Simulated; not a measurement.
# Fe4O6C2, PBE +U: a self-consistent calculation at fixed positions

Program: an electronic-structure code (development build), plane waves with its own PAW datasets. The cell is a known structure type with other elements put in, at an estimated volume. It was generated, and needn't be a real material.

## Input

Lengths are in Å, energies in eV and positions fractional. Keys for the starting density, mixing and convergence are left out.

```yaml
crystal:
  lattice:
    - [4.23446219, 2.5235171, 0.0]
    - [4.23446219, -2.5235171, 0.0]
    - [2.59947501, 0.0, -5.70401758]
  atoms:
    - { symbol: Fe, position: [0.653, 0.753, 0.16] }
    - { symbol: Fe, position: [0.247, 0.347, 0.34] }
    - { symbol: Fe, position: [0.347, 0.247, 0.84] }
    - { symbol: Fe, position: [0.753, 0.653, 0.66] }
    - { symbol: O, position: [0.078, 0.212, 0.68] }
    - { symbol: O, position: [0.788, 0.922, 0.82] }
    - { symbol: O, position: [0.922, 0.788, 0.32] }
    - { symbol: O, position: [0.212, 0.078, 0.18] }
    - { symbol: C, position: [0.057, 0.943, 0.75] }
    - { symbol: C, position: [0.943, 0.057, 0.25] }
    - { symbol: O, position: [0.313, 0.687, 0.75] }
    - { symbol: O, position: [0.687, 0.313, 0.25] }
kpoints:
  mp_grid: { grid: [4, 4, 3], shift: [0.0, 0.0, 0.5] }
magnetization:
  spin_polarized: true
scf:
  occupations: { method: cold, width: 0.193 }
hamiltonian:
  pseudopotentials: { kind: paw }
  xc: pbe
  hubbard:
    projectors: all-electron-ortho-atomic
    sites: [{ species: Fe, l: d, u_eff: 4.92 }]
basis:
  ecutwfc: 420
```

## Result

- Free energy: -21811.8902 eV per cell, -1817.6575 eV per atom (its zero depends on the PAW datasets)
- Energy extrapolated to zero smearing: -21811.8902 eV per cell
- Valence electrons: 108
- k-points at the start of the run: 26 (the crystal's symmetry wasn't imposed)
- Spin: collinear
- Total spin moment of the cell: about 0.0 μB

Electrons near each atom are the smooth valence density's integral over a sphere (radii in Å: Fe 1.40, O 0.95, C 1.06). The spheres may overlap, only waves up to 11 Å⁻¹ are summed, and the values aren't ionic charges. The spin moments are the program's own, from other spheres that don't overlap.

| Atom | Electrons | Spin moment, μB |
|---|---|---|
| Fe 1 | 16.01 | 2.43 |
| Fe 2 | 16.01 | 2.43 |
| Fe 3 | 16.01 | -2.43 |
| Fe 4 | 16.01 | -2.43 |
| O 5 | 6.08 | -0.01 |
| O 6 | 6.08 | -0.01 |
| O 7 | 6.08 | 0.01 |
| O 8 | 6.08 | 0.01 |
| C 9 | 6.01 | 0.01 |
| C 10 | 6.01 | -0.01 |
| O 11 | 6.01 | 0.00 |
| O 12 | 6.01 | 0.00 |

Long-wave Fourier components of the smooth valence density, as its integral over the cell times exp(-iG·r), in electrons:

| h k l | d, Å | Re | Im |
|---|---|---|---|
| 0 1 0 | 4.222 | -2.12 | 0.00 |
| 1 0 0 | 4.222 | -2.12 | 0.00 |
| 1 1 0 | 3.853 | -32.8 | 0.00 |
| 0 1 1 | 3.836 | 8.27 | 0.00 |
| 1 0 1 | 3.836 | -8.27 | 0.00 |
| 0 1 -1 | 3.076 | 11.9 | 0.00 |
| 1 0 -1 | 3.076 | -11.9 | 0.00 |
| 1 1 2 | 2.951 | -30.1 | 0.00 |
| 0 0 2 | 2.852 | -42.6 | 0.00 |
| 0 1 2 | 2.660 | 25.4 | 0.00 |
| 1 0 2 | 2.660 | 25.4 | 0.00 |
| 1 -1 0 | 2.523 | 40.8 | 0.00 |
| 1 2 1 | 2.462 | -24.8 | 0.00 |
| 2 1 1 | 2.462 | 24.8 | 0.00 |

This state isn't known to be the ground state.
